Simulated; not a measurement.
# Ge2Rh2Dy, r2SCAN: a self-consistent calculation at fixed positions

Program: an electronic-structure code (development build), plane waves with its own PAW datasets. The cell is a known structure type with other elements put in, at an estimated volume. It was generated, and needn't be a real material.

## Input

Lengths are in Å, energies in eV and positions fractional. Keys for the starting density, mixing and convergence are left out.

```yaml
crystal:
  lattice:
    - [0.0, 4.101235, 0.0]
    - [4.101235, 0.0, 0.0]
    - [2.050617, 2.050617, -5.119074]
  atoms:
    - { symbol: Ge, position: [0.38, 0.38, 0.24] }
    - { symbol: Ge, position: [0.62, 0.62, 0.76] }
    - { symbol: Rh, position: [0.75, 0.25, 0.5] }
    - { symbol: Rh, position: [0.25, 0.75, 0.5] }
    - { symbol: Dy, position: [0.0, 0.0, 0.0] }
kpoints:
  mp_grid: { grid: [5, 5, 4], shift: [0.0, 0.0, 0.5] }
magnetization:
  spin_polarized: false
scf:
  occupations: { method: gaussian, width: 0.109 }
  lower_state_search: standard
hamiltonian:
  pseudopotentials: { kind: paw }
  xc: r2scan
basis:
  ecutwfc: 500
```

## Result

- Free energy: -32054.3893 eV per cell, -6410.8779 eV per atom (its zero depends on the PAW datasets)
- Energy extrapolated to zero smearing: -32054.3410 eV per cell
- Valence electrons: 82
- k-points at the start of the run: 50 (the crystal's symmetry wasn't imposed)
- Spin: not polarised

Electrons near each atom are the smooth valence density's integral over a sphere (radii in Å: Ge 1.40, Rh 1.40, Dy 1.40). The spheres may overlap, only waves up to 11 Å⁻¹ are summed, and the values aren't ionic charges.

| Atom | Electrons |
|---|---|
| Ge 1 | 13.48 |
| Ge 2 | 13.48 |
| Rh 3 | 16.51 |
| Rh 4 | 16.51 |
| Dy 5 | 17.84 |

Long-wave Fourier components of the smooth valence density, as its integral over the cell times exp(-iG·r), in electrons:

| h k l | d, Å | Re | Im |
|---|---|---|---|
| 0 0 1 | 5.119 | -10.7 | 0.00 |
| 0 1 0 | 3.807 | -1.30 | 0.00 |
| 1 0 0 | 3.807 | -1.30 | 0.00 |
| 0 1 1 | 3.807 | -1.30 | 0.00 |
| 1 0 1 | 3.807 | -1.30 | 0.00 |
| 1 -1 0 | 2.900 | 10.4 | 0.00 |
| 1 1 1 | 2.900 | 10.4 | 0.00 |
| 0 1 -1 | 2.623 | 22.7 | 0.00 |
| 1 0 -1 | 2.623 | 22.7 | 0.00 |
| 0 1 2 | 2.623 | 22.7 | 0.00 |
| 1 0 2 | 2.623 | 22.7 | 0.00 |
| 0 0 2 | 2.559 | 11.9 | 0.00 |
| 1 1 0 | 2.523 | 30.2 | 0.00 |
| 1 -1 1 | 2.523 | 30.2 | 0.00 |

This state isn't known to be the ground state.
